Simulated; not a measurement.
# O2SeNd2, PBE: a self-consistent calculation at fixed positions

Program: an electronic-structure code (development build), plane waves with its own PAW datasets. The cell is a slab in vacuum. It was generated, and needn't be a real material.

## Input

Lengths are in Å, energies in eV and positions fractional. Keys for the starting density, mixing and convergence are left out.

```yaml
crystal:
  lattice:
    - [3.980854, 0.0, 0.0]
    - [2.055746, -3.371361, 0.0]
    - [0.0, 0.0, 18.269264]
  atoms:
    - { symbol: O, position: [0.40014, 0.282769, 0.289171] }
    - { symbol: O, position: [0.763881, 0.613768, 0.192588] }
    - { symbol: Se, position: [0.012472, 0.004231, 0.04367] }
    - { symbol: Nd, position: [0.446, 0.260403, 0.16902], spin: 3.0 }
    - { symbol: Nd, position: [0.80206, 0.573899, 0.3205], spin: 3.0 }
kpoints:
  mp_grid: { grid: [5, 5, 1], shift: [0.5, 0.5, 0.0] }
magnetization:
  spin_polarized: true
scf:
  occupations: { method: fermi_dirac, width: 0.1317 }
hamiltonian:
  pseudopotentials: { kind: paw }
  xc: pbe
basis:
  ecutwfc: 420
```

## Result

- Free energy: -21272.2496 eV per cell, -4254.4499 eV per atom (its zero depends on the PAW datasets)
- Energy extrapolated to zero smearing: -21271.9927 eV per cell
- Valence electrons: 56
- k-points at the start of the run: 13
- Spin: collinear
- Total spin moment of the cell: about 6.4 μB

Electrons near each atom are the smooth valence density's integral over a sphere (radii in Å: O 0.95, Se 1.40, Nd 1.40). The spheres may overlap, only waves up to 11 Å⁻¹ are summed, and the values aren't ionic charges. The spin moments are the program's own, from other spheres that don't overlap.

| Atom | Electrons | Spin moment, μB |
|---|---|---|
| O 1 | 5.74 | -0.06 |
| O 2 | 5.70 | -0.07 |
| Se 3 | 14.71 | -0.34 |
| Nd 4 | 11.68 | 2.81 |
| Nd 5 | 11.76 | 3.09 |

Long-wave Fourier components of the smooth valence density, as its integral over the cell times exp(-iG·r), in electrons:

| h k l | d, Å | Re | Im |
|---|---|---|---|
| 0 0 1 | 18.269 | 16.8 | -39.8 |
| 0 0 2 | 9.135 | -11.1 | -10.1 |
| 0 0 3 | 6.090 | 8.35 | -0.46 |
| 0 0 4 | 4.567 | 3.45 | -12.0 |
| 0 0 5 | 3.654 | 0.40 | -0.69 |
| 1 1 0 | 3.457 | -1.41 | 1.80 |
| 1 0 0 | 3.399 | 3.41 | 5.78 |
| 1 1 1 | 3.397 | 14.1 | 11.1 |
| 1 1 -1 | 3.397 | 9.43 | -6.38 |
| 0 1 0 | 3.371 | -0.28 | -5.99 |
| 1 0 1 | 3.341 | 13.5 | 1.56 |
| 1 0 -1 | 3.341 | 2.00 | -6.92 |
| 0 1 1 | 3.315 | 7.55 | 4.63 |
| 0 1 -1 | 3.315 | 17.8 | -10.7 |

This state isn't known to be the ground state. An open f shell has many self-consistent states, and a run often ends in a higher one.
